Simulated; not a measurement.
# Nb2Cu2Se8Rb4, a composed functional +U: a self-consistent calculation at fixed positions

Program: an electronic-structure code (development build), plane waves with its own PAW datasets. The cell is a known structure type with other elements put in, then strained and with its atoms displaced. It was generated, and needn't be a real material.

## Input

Lengths are in Å, energies in eV and positions fractional. Keys for the starting density, mixing and convergence are left out.

```yaml
crystal:
  lattice:
    - [-5.75464, 0.007399, -0.00293]
    - [2.883564, -0.001383, 12.25741]
    - [2.868391, 6.931752, 0.002776]
  atoms:
    - { symbol: Nb, position: [0.623865, 0.246596, 0.249597], spin: 1.0 }
    - { symbol: Nb, position: [0.367777, 0.747226, 0.749983], spin: 1.0 }
    - { symbol: Cu, position: [0.129816, 0.247822, 0.252456], spin: 1.0 }
    - { symbol: Cu, position: [0.865165, 0.746252, 0.748295], spin: 1.0 }
    - { symbol: Se, position: [0.920667, 0.141178, 0.448917] }
    - { symbol: Se, position: [0.22829, 0.140453, 0.057797] }
    - { symbol: Se, position: [0.827079, 0.362529, 0.052852] }
    - { symbol: Se, position: [0.543211, 0.359991, 0.439835] }
    - { symbol: Se, position: [0.092615, 0.858174, 0.554287] }
    - { symbol: Se, position: [0.77053, 0.857636, 0.946638] }
    - { symbol: Se, position: [0.172277, 0.637842, 0.95046] }
    - { symbol: Se, position: [0.479441, 0.64002, 0.550553] }
    - { symbol: Rb, position: [0.200314, 0.390714, 0.749267] }
    - { symbol: Rb, position: [0.537309, 0.108632, 0.737482] }
    - { symbol: Rb, position: [0.802522, 0.607684, 0.254533] }
    - { symbol: Rb, position: [0.446485, 0.8955, 0.251272] }
kpoints:
  mp_grid: { grid: [4, 2, 3], shift: [0.5, 0.0, 0.5] }
magnetization:
  spin_polarized: true
scf:
  occupations: { method: fermi_dirac }
hamiltonian:
  pseudopotentials: { kind: paw }
  xc: { exchange: { b88: 0.39, pbe: 0.61 }, correlation: lda }
  hubbard:
    sites: [{ species: Cu, l: d, u: 7.72, j: 0.99 }]
    projectors: all-electron-ortho-atomic
basis:
  ecutwfc: 420
```

## Result

- Free energy: -79895.7300 eV per cell, -4993.4831 eV per atom (its zero depends on the PAW datasets)
- Energy extrapolated to zero smearing: -79895.7299 eV per cell
- Valence electrons: 228
- k-points at the start of the run: 12
- Spin: collinear, with every site's spin moment under 0.01 μB

Electrons near each atom are the smooth valence density's integral over a sphere (radii in Å: Nb 1.40, Cu 1.40, Se 1.40, Rb 1.40). The spheres may overlap, only waves up to 11 Å⁻¹ are summed, and the values aren't ionic charges.

| Atom | Electrons |
|---|---|
| Nb 1 | 11.66 |
| Nb 2 | 11.59 |
| Cu 3 | 18.79 |
| Cu 4 | 18.81 |
| Se 5 | 15.21 |
| Se 6 | 15.24 |
| Se 7 | 15.16 |
| Se 8 | 15.23 |
| Se 9 | 15.21 |
| Se 10 | 15.18 |
| Se 11 | 15.19 |
| Se 12 | 15.18 |
| Rb 13 | 7.47 |
| Rb 14 | 7.46 |
| Rb 15 | 7.46 |
| Rb 16 | 7.46 |

Long-wave Fourier components of the smooth valence density, as its integral over the cell times exp(-iG·r), in electrons:

| h k l | d, Å | Re | Im |
|---|---|---|---|
| 0 1 0 | 12.256 | -0.81 | -0.05 |
| 0 0 1 | 6.935 | -1.24 | -1.26 |
| 0 2 0 | 6.128 | -72.7 | -2.28 |
| 0 1 1 | 6.037 | -69.4 | -0.20 |
| 0 1 -1 | 6.035 | 67.7 | 0.94 |
| 1 -1 0 | 5.200 | 16.8 | -2.24 |
| 1 0 0 | 5.198 | 14.1 | 0.33 |
| 1 -1 -1 | 5.191 | -15.1 | 0.72 |
| 1 0 -1 | 5.189 | 16.2 | -1.12 |
| 0 2 1 | 4.593 | 1.02 | 0.60 |
| 0 2 -1 | 4.591 | 1.03 | 1.34 |
| 1 -2 0 | 4.460 | 12.3 | 0.06 |
| 1 1 0 | 4.457 | 8.92 | -3.11 |
| 1 -2 -1 | 4.455 | 12.2 | 1.82 |

This state isn't known to be the ground state.
